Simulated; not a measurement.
# Ni2S2, LDA +U: a self-consistent calculation at fixed positions

Program: an electronic-structure code (development build), plane waves with its own PAW datasets. The cell is a known structure type with other elements put in, at an estimated volume. It was generated, and needn't be a real material.

## Input

Lengths are in Å, energies in eV and positions fractional. Keys for the starting density, mixing and convergence are left out.

```yaml
crystal:
  lattice:
    - [2.62985801, 2.62985801, 0.0]
    - [-2.62985801, 2.62985801, 0.0]
    - [0.0, 0.0, 5.25971602]
  atoms:
    - { symbol: Ni, position: [0.0, 0.0, 0.0], spin: 1.3 }
    - { symbol: Ni, position: [0.5, 0.5, 0.5], spin: -1.3 }
    - { symbol: S, position: [0.5, 0.0, 0.25], spin: 0.6 }
    - { symbol: S, position: [0.0, 0.5, 0.75], spin: 0.6 }
kpoints:
  mp_grid: { grid: [5, 5, 4], shift: [0.5, 0.5, 0.0] }
magnetization:
  spin_polarized: true
scf:
  occupations: { method: fermi_dirac, width: 0.0306 }
hamiltonian:
  pseudopotentials: { kind: paw }
  xc: lda
  hubbard:
    projectors: all-electron-ortho-atomic
    sites: [{ species: Ni, l: d, u_eff: 4.03 }]
basis:
  ecutwfc: 420
```

## Result

- Free energy: -13282.8210 eV per cell, -3320.7052 eV per atom (its zero depends on the PAW datasets)
- Energy extrapolated to zero smearing: -13282.8180 eV per cell
- Valence electrons: 48
- k-points at the start of the run: 51 (the crystal's symmetry wasn't imposed)
- Spin: collinear
- Total spin moment of the cell: about 0.0 μB

Electrons near each atom are the smooth valence density's integral over a sphere (radii in Å: Ni 1.38, S 1.32). The spheres may overlap, only waves up to 11 Å⁻¹ are summed, and the values aren't ionic charges. The spin moments are the program's own, from other spheres that don't overlap.

| Atom | Electrons | Spin moment, μB |
|---|---|---|
| Ni 1 | 17.78 | 1.02 |
| Ni 2 | 17.78 | -1.02 |
| S 3 | 5.36 | 0.00 |
| S 4 | 5.36 | 0.00 |

Long-wave Fourier components of the smooth valence density, as the integral over the cell of the density times exp(-iG·r), in electrons:

| h k l | d, Å | Re | Im |
|---|---|---|---|
| 0 1 1 | 3.037 | 27.3 | -5.23 |
| 0 1 -1 | 3.037 | 27.2 | 5.27 |
| 1 0 1 | 3.037 | 27.3 | 5.23 |
| 1 0 -1 | 3.037 | 27.2 | -5.27 |
| 0 0 2 | 2.630 | 21.3 | 0.00 |
| 1 1 0 | 2.630 | 21.4 | 0.00 |
| 1 -1 0 | 2.630 | 21.4 | -0.06 |
| 0 2 0 | 1.860 | 20.8 | -0.01 |
| 1 1 2 | 1.860 | 20.8 | 0.00 |
| 1 1 -2 | 1.860 | 20.6 | 0.00 |
| 1 -1 2 | 1.860 | 20.7 | 0.01 |
| 1 -1 -2 | 1.860 | 20.7 | 0.01 |
| 2 0 0 | 1.860 | 20.8 | 0.01 |
| 0 1 3 | 1.586 | 16.6 | 0.11 |

This state isn't known to be the ground state.
